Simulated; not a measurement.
# PdCl4N, PBEsol: a self-consistent calculation at fixed positions

Program: an electronic-structure code (development build), plane waves with its own PAW datasets. The cell is a known structure type with other elements put in, at an estimated volume, with no exact symmetry. It was generated, and needn't be a real material.

## Input

Lengths are in Å, energies in eV and positions fractional. Keys for the starting density, mixing and convergence are left out.

```yaml
crystal:
  lattice:
    - [8.383072, 0.0, 0.0]
    - [0.01756, 8.38609, 0.0]
    - [-0.012193, -0.006431, 4.108475]
  atoms:
    - { symbol: Pd, position: [0.0, 0.0, 0.0] }
    - { symbol: Cl, position: [0.075, 0.268, 0.07] }
    - { symbol: Cl, position: [0.741, 0.071, 0.062] }
    - { symbol: Cl, position: [0.266, 0.938, 0.061] }
    - { symbol: "N", position: [0.013, 0.003, 0.611] }
    - { symbol: Cl, position: [0.934, 0.74, 0.06] }
kpoints:
  mp_grid: { grid: [2, 2, 5], shift: [0.0, 0.0, 0.0] }
magnetization:
  spin_polarized: false
scf:
  occupations: { method: fermi_dirac }
  lower_state_search: "off"
hamiltonian:
  pseudopotentials: { kind: paw }
  xc: pbesol
basis:
  ecutwfc: 420
```

## Result

- Free energy: -11524.0519 eV per cell, -1920.6753 eV per atom (its zero depends on the PAW datasets)
- Energy extrapolated to zero smearing: -11523.9376 eV per cell
- Valence electrons: 51
- k-points at the start of the run: 12
- Spin: not polarised

Electrons near each atom are the smooth valence density's integral over a sphere (radii in Å: Pd 1.40, Cl 1.28, N 1.02). The spheres may overlap, only waves up to 11 Å⁻¹ are summed, and the values aren't ionic charges.

| Atom | Electrons |
|---|---|
| Pd 1 | 18.23 |
| Cl 2 | 6.07 |
| Cl 3 | 6.12 |
| Cl 4 | 6.10 |
| N 5 | 4.89 |
| Cl 6 | 6.12 |

Long-wave Fourier components of the smooth valence density, as its integral over the cell times exp(-iG·r), in electrons:

| h k l | d, Å | Re | Im |
|---|---|---|---|
| 0 1 0 | 8.386 | 31.9 | -0.40 |
| 1 0 0 | 8.383 | 31.9 | -0.70 |
| 1 1 0 | 5.935 | 18.0 | -0.34 |
| 1 -1 0 | 5.923 | 18.5 | -0.32 |
| 0 2 0 | 4.193 | 14.5 | -0.01 |
| 2 0 0 | 4.191 | 14.0 | -0.55 |
| 0 0 1 | 4.109 | 28.3 | -4.81 |
| 1 2 0 | 3.753 | 15.4 | -0.33 |
| 2 1 0 | 3.752 | 0.89 | 0.54 |
| 1 -2 0 | 3.747 | 1.25 | -0.59 |
| 2 -1 0 | 3.746 | 15.4 | -0.60 |
| 1 0 -1 | 3.694 | 16.8 | 0.58 |
| 0 1 -1 | 3.692 | 17.2 | 0.30 |
| 0 1 1 | 3.687 | 16.6 | -0.34 |

This state isn't known to be the ground state.
